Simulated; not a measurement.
# SiTe2O8Cs, r2SCAN: a self-consistent calculation at fixed positions

Program: an electronic-structure code (development build), plane waves with its own PAW datasets. The cell is a known structure type with other elements put in, at an estimated volume, with no exact symmetry. It was generated, and needn't be a real material.

## Input

Lengths are in Å, energies in eV and positions fractional. Keys for the starting density, mixing and convergence are left out.

```yaml
crystal:
  lattice:
    - [5.2022175, -0.00067535, 0.00249081]
    - [-2.60169348, 4.50123419, 0.00012859]
    - [0.00476292, 0.00303454, 9.9477092]
  atoms:
    - { symbol: Si, position: [0.972944, 0.98636, 0.468176] }
    - { symbol: Te, position: [0.347653, 0.688166, 0.677878] }
    - { symbol: Te, position: [0.700596, 0.345942, 0.291564] }
    - { symbol: O, position: [0.337061, 0.690399, 0.856583] }
    - { symbol: O, position: [0.651012, 0.343981, 0.136795] }
    - { symbol: O, position: [0.347474, 0.019173, 0.370309] }
    - { symbol: O, position: [0.928238, 0.28182, 0.36292] }
    - { symbol: O, position: [0.682797, 0.631801, 0.381179] }
    - { symbol: O, position: [0.686767, 0.97098, 0.614996] }
    - { symbol: O, position: [0.042716, 0.719565, 0.620829] }
    - { symbol: O, position: [0.309798, 0.317709, 0.604721] }
    - { symbol: Cs, position: [0.024643, 0.008532, 0.024186] }
kpoints:
  mp_grid: { grid: [4, 4, 2], shift: [0.0, 0.0, 0.5] }
magnetization:
  spin_polarized: false
scf:
  occupations: { method: fermi_dirac }
  lower_state_search: "off"
hamiltonian:
  pseudopotentials: { kind: paw }
  xc: r2scan
basis:
  ecutwfc: 500
```

## Result

- Free energy: -24850.0613 eV per cell, -2070.8384 eV per atom (its zero depends on the PAW datasets)
- Energy extrapolated to zero smearing: -24850.0385 eV per cell
- Valence electrons: 93
- k-points at the start of the run: 16
- Spin: not polarised

Electrons near each atom are the smooth valence density's integral over a sphere (radii in Å: Si 1.40, Te 1.40, O 0.95, Cs 1.40). The spheres may overlap, only waves up to 11 Å⁻¹ are summed, and the values aren't ionic charges.

| Atom | Electrons |
|---|---|
| Si 1 | 3.34 |
| Te 2 | 15.58 |
| Te 3 | 17.32 |
| O 4 | 5.74 |
| O 5 | 6.08 |
| O 6 | 5.68 |
| O 7 | 6.16 |
| O 8 | 5.85 |
| O 9 | 5.82 |
| O 10 | 5.78 |
| O 11 | 5.59 |
| Cs 12 | 6.68 |

Long-wave Fourier components of the smooth valence density, as its integral over the cell times exp(-iG·r), in electrons:

| h k l | d, Å | Re | Im |
|---|---|---|---|
| 0 0 1 | 9.948 | -24.0 | -3.75 |
| 0 0 2 | 4.974 | -11.3 | -4.39 |
| 1 -1 0 | 4.505 | -10.5 | -2.09 |
| 1 0 0 | 4.504 | -8.73 | 2.14 |
| 0 1 0 | 4.501 | -6.38 | 1.00 |
| 1 0 1 | 4.104 | 31.0 | -2.75 |
| 1 -1 1 | 4.104 | -23.0 | -1.29 |
| 1 -1 -1 | 4.103 | 28.7 | -2.74 |
| 0 1 1 | 4.102 | -26.6 | 0.68 |
| 1 0 -1 | 4.101 | -24.7 | 1.77 |
| 0 1 -1 | 4.100 | 30.2 | -4.78 |
| 1 0 2 | 3.340 | 3.41 | -2.46 |
| 1 -1 2 | 3.340 | 20.2 | -1.61 |
| 0 1 2 | 3.338 | 17.7 | 0.29 |

This state isn't known to be the ground state.
